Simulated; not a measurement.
# ClSrO4Bi2, PBE: a self-consistent calculation at fixed positions

Program: an electronic-structure code (development build), plane waves with its own PAW datasets. The cell is a known structure type with other elements put in, then strained and with its atoms displaced. It was generated, and needn't be a real material.

## Input

Lengths are in Å, energies in eV and positions fractional. Keys for the starting density, mixing and convergence are left out.

```yaml
crystal:
  lattice:
    - [3.863695, 0.127314, 0.004605]
    - [0.127314, 3.969859, 0.077754]
    - [0.010887, 0.18381, 9.308024]
  atoms:
    - { symbol: Cl, position: [0.991396, 0.024423, 0.507055] }
    - { symbol: Sr, position: [0.987468, 0.996491, 0.997685] }
    - { symbol: O, position: [0.535907, 0.98619, 0.855027] }
    - { symbol: O, position: [0.035653, 0.505662, 0.868468] }
    - { symbol: O, position: [0.463958, 0.012659, 0.150584] }
    - { symbol: O, position: [0.983044, 0.46204, 0.144356] }
    - { symbol: Bi, position: [0.488547, 0.499384, 0.72517] }
    - { symbol: Bi, position: [0.48233, 0.483033, 0.267722] }
kpoints:
  mp_grid: { grid: [5, 5, 2], shift: [0.5, 0.5, 0.0] }
magnetization:
  spin_polarized: false
scf:
  occupations: { method: fermi_dirac }
  lower_state_search: "off"
hamiltonian:
  pseudopotentials: { kind: paw }
  xc: pbe
basis:
  ecutwfc: 420
```

## Result

- Free energy: -31687.2610 eV per cell, -3960.9076 eV per atom (its zero depends on the PAW datasets)
- Energy extrapolated to zero smearing: -31687.1697 eV per cell
- Valence electrons: 71
- k-points at the start of the run: 26
- Spin: not polarised

Electrons near each atom are the smooth valence density's integral over a sphere (radii in Å: Cl 1.28, Sr 1.40, O 0.95, Bi 1.40). The spheres may overlap, only waves up to 11 Å⁻¹ are summed, and the values aren't ionic charges.

| Atom | Electrons |
|---|---|
| Cl 1 | 6.16 |
| Sr 2 | 8.45 |
| O 3 | 5.60 |
| O 4 | 5.60 |
| O 5 | 5.62 |
| O 6 | 5.62 |
| Bi 7 | 12.61 |
| Bi 8 | 12.69 |

Long-wave Fourier components of the smooth valence density, as its integral over the cell times exp(-iG·r), in electrons:

| h k l | d, Å | Re | Im |
|---|---|---|---|
| 0 0 1 | 9.303 | 13.5 | -0.09 |
| 0 0 2 | 4.651 | -13.5 | -0.94 |
| 0 1 0 | 3.961 | -8.53 | -2.67 |
| 1 0 0 | 3.858 | -8.40 | -1.62 |
| 0 1 1 | 3.697 | 0.98 | 0.70 |
| 0 1 -1 | 3.594 | 6.20 | 0.03 |
| 1 0 1 | 3.564 | 3.47 | 0.09 |
| 1 0 -1 | 3.563 | 5.36 | -0.05 |
| 0 0 3 | 3.101 | -8.82 | 2.56 |
| 0 1 2 | 3.076 | 21.0 | 1.00 |
| 1 0 2 | 2.970 | 23.6 | 2.35 |
| 1 0 -2 | 2.969 | 24.4 | 1.51 |
| 0 1 -2 | 2.959 | 23.6 | 0.33 |
| 1 1 0 | 2.858 | 5.41 | 1.88 |

This state isn't known to be the ground state.
